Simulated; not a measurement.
# F2, a composed functional: a self-consistent calculation at fixed positions

Program: an electronic-structure code (development build), plane waves with its own PAW datasets. The system is an isolated atom, molecule or cluster in a periodic box.

## Input

Lengths are in Å, energies in eV and positions fractional. Keys for the starting density, mixing and convergence are left out.

```yaml
crystal:
  lattice:
    - [11.057357, 0.0, 0.0]
    - [0.0, 10.552325, 0.0]
    - [0.0, 0.0, 10.650348]
  atoms:
    - { symbol: F, position: [0.464615773, 0.467041439, 0.487233683], spin: 2.0 }
    - { symbol: F, position: [0.535384227, 0.532958561, 0.512766317] }
kpoints:
  mp_grid: { grid: [1, 1, 1], shift: [0.0, 0.0, 0.0] }
magnetization:
  spin_polarized: true
scf:
  occupations: { method: fermi_dirac, width: 0.0519 }
hamiltonian:
  pseudopotentials: { kind: paw }
  xc: { exchange: pbe, correlation: lda }
basis:
  ecutwfc: 420
```

## Result

- Free energy: -1625.4624 eV per cell, -812.7312 eV per atom (its zero depends on the PAW datasets)
- Energy extrapolated to zero smearing: -1625.4624 eV per cell
- Valence electrons: 14
- k-points at the start of the run: 1
- Spin: collinear, with every site's spin moment under 0.01 μB

Electrons near each atom are the smooth valence density's integral over a sphere (radii in Å: F 0.96). The spheres may overlap, only waves up to 11 Å⁻¹ are summed, and the values aren't ionic charges.

| Atom | Electrons |
|---|---|
| F 1 | 7.76 |
| F 2 | 7.76 |

Long-wave Fourier components of the smooth valence density, as its integral over the cell times exp(-iG·r), in electrons:

| h k l | d, Å | Re | Im |
|---|---|---|---|
| 1 0 0 | 11.057 | -13.3 | 0.00 |
| 0 0 1 | 10.650 | -13.6 | 0.00 |
| 0 1 0 | 10.552 | -13.4 | 0.00 |
| 1 0 1 | 7.671 | 12.8 | 0.00 |
| 1 0 -1 | 7.671 | 13.2 | 0.00 |
| 1 1 0 | 7.634 | 12.1 | 0.00 |
| 1 -1 0 | 7.634 | 13.4 | 0.00 |
| 0 1 1 | 7.496 | 12.8 | 0.00 |
| 0 1 -1 | 7.496 | 13.2 | 0.00 |
| 1 1 1 | 6.205 | -11.4 | 0.00 |
| 1 1 -1 | 6.205 | -12.3 | 0.00 |
| 1 -1 1 | 6.205 | -13.0 | 0.00 |
| 1 -1 -1 | 6.205 | -13.0 | 0.00 |
| 2 0 0 | 5.529 | 11.5 | 0.00 |

This state isn't known to be the ground state.
